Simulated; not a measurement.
# SrSb2O6, a composed functional: a self-consistent calculation at fixed positions

Program: an electronic-structure code (development build), plane waves with its own PAW datasets. The cell matches entry 2009657 of the Crystallography Open Database, at 1.033 times its volume per atom.

## Input

Lengths are in Å, energies in eV and positions fractional. Keys for the starting density, mixing and convergence are left out.

```yaml
crystal:
  lattice:
    - [5.32995588, 0.0, 0.0]
    - [-2.66497794, 4.61587483, 0.0]
    - [0.0, 0.0, 5.42447657]
  atoms:
    - { symbol: Sr, position: [0.0, 0.0, 0.0] }
    - { symbol: Sb, position: [0.33333, 0.66667, 0.5] }
    - { symbol: Sb, position: [0.66667, 0.33333, 0.5] }
    - { symbol: O, position: [0.3798, 0.0, 0.3035] }
    - { symbol: O, position: [0.0, 0.3798, 0.3035] }
    - { symbol: O, position: [0.6202, 0.6202, 0.3035] }
    - { symbol: O, position: [0.0, 0.6202, 0.6965] }
    - { symbol: O, position: [0.6202, 0.0, 0.6965] }
    - { symbol: O, position: [0.3798, 0.3798, 0.6965] }
kpoints:
  mp_grid: { grid: [4, 4, 4], shift: [0.0, 0.0, 0.5] }
magnetization:
  spin_polarized: false
scf:
  occupations: { method: fermi_dirac }
  lower_state_search: "off"
hamiltonian:
  pseudopotentials: { kind: paw }
  xc: { exchange: slater, correlation: lda }
basis:
  ecutwfc: 420
```

## Result

- Free energy: -19449.4961 eV per cell, -2161.0551 eV per atom (its zero depends on the PAW datasets)
- Energy extrapolated to zero smearing: -19449.4961 eV per cell
- Valence electrons: 76
- k-points at the start of the run: 10
- Spin: not polarised

Electrons near each atom are the smooth valence density's integral over a sphere (radii in Å: Sr 1.40, Sb 1.40, O 0.95). The spheres may overlap, only waves up to 11 Å⁻¹ are summed, and the values aren't ionic charges.

| Atom | Electrons |
|---|---|
| Sr 1 | 7.96 |
| Sb 2 | 14.10 |
| Sb 3 | 14.10 |
| O 4 | 5.74 |
| O 5 | 5.74 |
| O 6 | 5.74 |
| O 7 | 5.74 |
| O 8 | 5.74 |
| O 9 | 5.74 |

Long-wave Fourier components of the smooth valence density, as its integral over the cell times exp(-iG·r), in electrons:

| h k l | d, Å | Re | Im |
|---|---|---|---|
| 0 0 1 | 5.425 | -27.8 | 0.00 |
| 0 1 0 | 4.616 | -9.43 | 0.00 |
| 1 0 0 | 4.616 | -9.43 | 0.00 |
| 1 -1 0 | 4.616 | -9.43 | 0.00 |
| 0 1 1 | 3.515 | 16.6 | 0.00 |
| 0 1 -1 | 3.515 | 16.6 | 0.00 |
| 1 0 1 | 3.515 | 16.6 | 0.00 |
| 1 0 -1 | 3.515 | 16.6 | 0.00 |
| 1 -1 1 | 3.515 | 16.6 | 0.00 |
| 1 -1 -1 | 3.515 | 16.6 | 0.00 |
| 0 0 2 | 2.712 | 0.67 | 0.00 |
| 1 1 0 | 2.665 | 8.24 | 0.00 |
| 1 -2 0 | 2.665 | 8.24 | 0.00 |
| 2 -1 0 | 2.665 | 8.24 | 0.00 |

This state isn't known to be the ground state.
